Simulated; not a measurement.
# Ge2Rh2Cr2, a composed functional: a self-consistent calculation at fixed positions

Program: an electronic-structure code (development build), plane waves with its own PAW datasets. The cell is a known structure type with other elements put in, then strained and with its atoms displaced. It was generated, and needn't be a real material.

## Input

Lengths are in Å, energies in eV and positions fractional. Keys for the starting density, mixing and convergence are left out.

```yaml
crystal:
  lattice:
    - [4.260472, -0.02994, 0.010134]
    - [-2.156164, 3.68949, 0.011767]
    - [0.012742, 0.02444, 5.284351]
  atoms:
    - { symbol: Ge, position: [0.348394, 0.697707, 0.760123] }
    - { symbol: Ge, position: [0.646014, 0.342694, 0.236964] }
    - { symbol: Rh, position: [0.377619, 0.697153, 0.273982] }
    - { symbol: Rh, position: [0.630003, 0.337983, 0.740638] }
    - { symbol: Cr, position: [0.037579, 0.074284, 0.977722] }
    - { symbol: Cr, position: [0.972332, 0.012657, 0.490408] }
kpoints:
  mp_grid: { grid: [3, 3, 2], shift: [0, 0, 0] }
magnetization:
  spin_polarized: false
scf:
  occupations: { method: gaussian, width: 0.283 }
hamiltonian:
  pseudopotentials: { kind: paw }
  xc: { exchange: pbe, correlation: pbe, exx: { coeff: 0.281 } }
basis:
  ecutwfc: 420
```

## Result

The hybrid ran on the mesh above. Its free energy and density were then corrected to a 5×5×4 mesh, by adding the change that a PBE run showed between the two meshes.

- Free energy: -28152.3200 eV per cell, -4692.0533 eV per atom (its zero depends on the PAW datasets)
- Valence electrons: 90
- k-points at the start of the run: 10
- Spin: not polarised

Electrons near each atom are the smooth valence density's integral over a sphere (radii in Å: Ge 1.40, Rh 1.40, Cr 1.40). The spheres may overlap, only waves up to 11 Å⁻¹ are summed, and the values aren't ionic charges.

| Atom | Electrons |
|---|---|
| Ge 1 | 13.42 |
| Ge 2 | 13.39 |
| Rh 3 | 16.70 |
| Rh 4 | 16.71 |
| Cr 5 | 13.43 |
| Cr 6 | 13.39 |

Long-wave Fourier components of the smooth valence density, as its integral over the cell times exp(-iG·r), in electrons:

| h k l | d, Å | Re | Im |
|---|---|---|---|
| 0 0 1 | 5.284 | -1.34 | 1.12 |
| 1 -1 0 | 3.708 | 2.23 | 2.93 |
| 0 1 0 | 3.674 | 0.00 | -3.25 |
| 1 0 0 | 3.663 | -9.51 | -0.46 |
| 1 -1 -1 | 3.036 | -2.78 | -1.30 |
| 1 -1 1 | 3.035 | 3.26 | -1.39 |
| 0 1 1 | 3.030 | 1.87 | -3.93 |
| 1 0 1 | 3.023 | 1.20 | -1.73 |
| 0 1 -1 | 3.004 | -3.43 | -5.16 |
| 1 0 -1 | 2.998 | -0.08 | -4.31 |
| 0 0 2 | 2.642 | -19.8 | 4.81 |
| 0 1 2 | 2.155 | 21.9 | -2.23 |
| 1 -1 -2 | 2.152 | 30.7 | 3.10 |
| 1 0 2 | 2.152 | 36.9 | 1.33 |

This state isn't known to be the ground state.
